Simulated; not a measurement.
# La3Ga3Mg3, PBEsol: a self-consistent calculation at fixed positions

Program: an electronic-structure code (development build), plane waves with its own PAW datasets. The cell is a known structure type with other elements put in, at an estimated volume. It was generated, and needn't be a real material.

## Input

Lengths are in Å, energies in eV and positions fractional. Keys for the starting density, mixing and convergence are left out.

```yaml
crystal:
  lattice:
    - [3.753637, 6.501485, 0.0]
    - [-3.753637, 6.501485, 0.0]
    - [0.0, 0.0, 4.548129]
  atoms:
    - { symbol: La, position: [0.4232, 0.5768, 0.0] }
    - { symbol: La, position: [0.5768, 0.0, 0.0] }
    - { symbol: La, position: [0.0, 0.4232, 0.0] }
    - { symbol: Ga, position: [0.0, 0.0, 0.0] }
    - { symbol: Ga, position: [0.3333, 0.3334, 0.5] }
    - { symbol: Ga, position: [0.6667, 0.6666, 0.5] }
    - { symbol: Mg, position: [0.7567, 0.2433, 0.5] }
    - { symbol: Mg, position: [0.2433, 0.0, 0.5] }
    - { symbol: Mg, position: [0.0, 0.7567, 0.5] }
kpoints:
  mp_grid: { grid: [3, 3, 4], shift: [0.0, 0.0, 0.0] }
magnetization:
  spin_polarized: false
scf:
  occupations: { method: fermi_dirac, width: 0.0266 }
  lower_state_search: "off"
hamiltonian:
  pseudopotentials: { kind: paw }
  xc: pbesol
basis:
  ecutwfc: 420
```

## Result

- Free energy: -35453.8406 eV per cell, -3939.3156 eV per atom (its zero depends on the PAW datasets)
- Energy extrapolated to zero smearing: -35453.8333 eV per cell
- Valence electrons: 102
- k-points at the start of the run: 12
- Spin: not polarised

Electrons near each atom are the smooth valence density's integral over a sphere (radii in Å: La 1.40, Ga 1.40, Mg 1.40). The spheres may overlap, only waves up to 11 Å⁻¹ are summed, and the values aren't ionic charges.

| Atom | Electrons |
|---|---|
| La 1 | 8.25 |
| La 2 | 8.25 |
| La 3 | 8.25 |
| Ga 4 | 12.05 |
| Ga 5 | 12.09 |
| Ga 6 | 12.09 |
| Mg 7 | 8.95 |
| Mg 8 | 8.95 |
| Mg 9 | 8.95 |

Long-wave Fourier components of the smooth valence density, as its integral over the cell times exp(-iG·r), in electrons:

| h k l | d, Å | Re | Im |
|---|---|---|---|
| 0 1 0 | 6.502 | 3.12 | 0.00 |
| 1 0 0 | 6.502 | 3.13 | 0.00 |
| 1 1 0 | 6.502 | 3.13 | 0.00 |
| 0 0 1 | 4.548 | -15.6 | 0.00 |
| 1 2 0 | 3.754 | 17.0 | -5.23 |
| 1 -1 0 | 3.754 | 17.0 | -5.23 |
| 2 1 0 | 3.754 | 17.0 | 5.23 |
| 0 1 1 | 3.727 | 7.70 | 0.00 |
| 0 1 -1 | 3.727 | 7.70 | 0.00 |
| 1 0 1 | 3.727 | 7.70 | 0.00 |
| 1 0 -1 | 3.727 | 7.70 | 0.00 |
| 1 1 1 | 3.727 | 7.70 | 0.00 |
| 1 1 -1 | 3.727 | 7.70 | 0.00 |
| 0 2 0 | 3.251 | 2.29 | 0.00 |

This state isn't known to be the ground state.
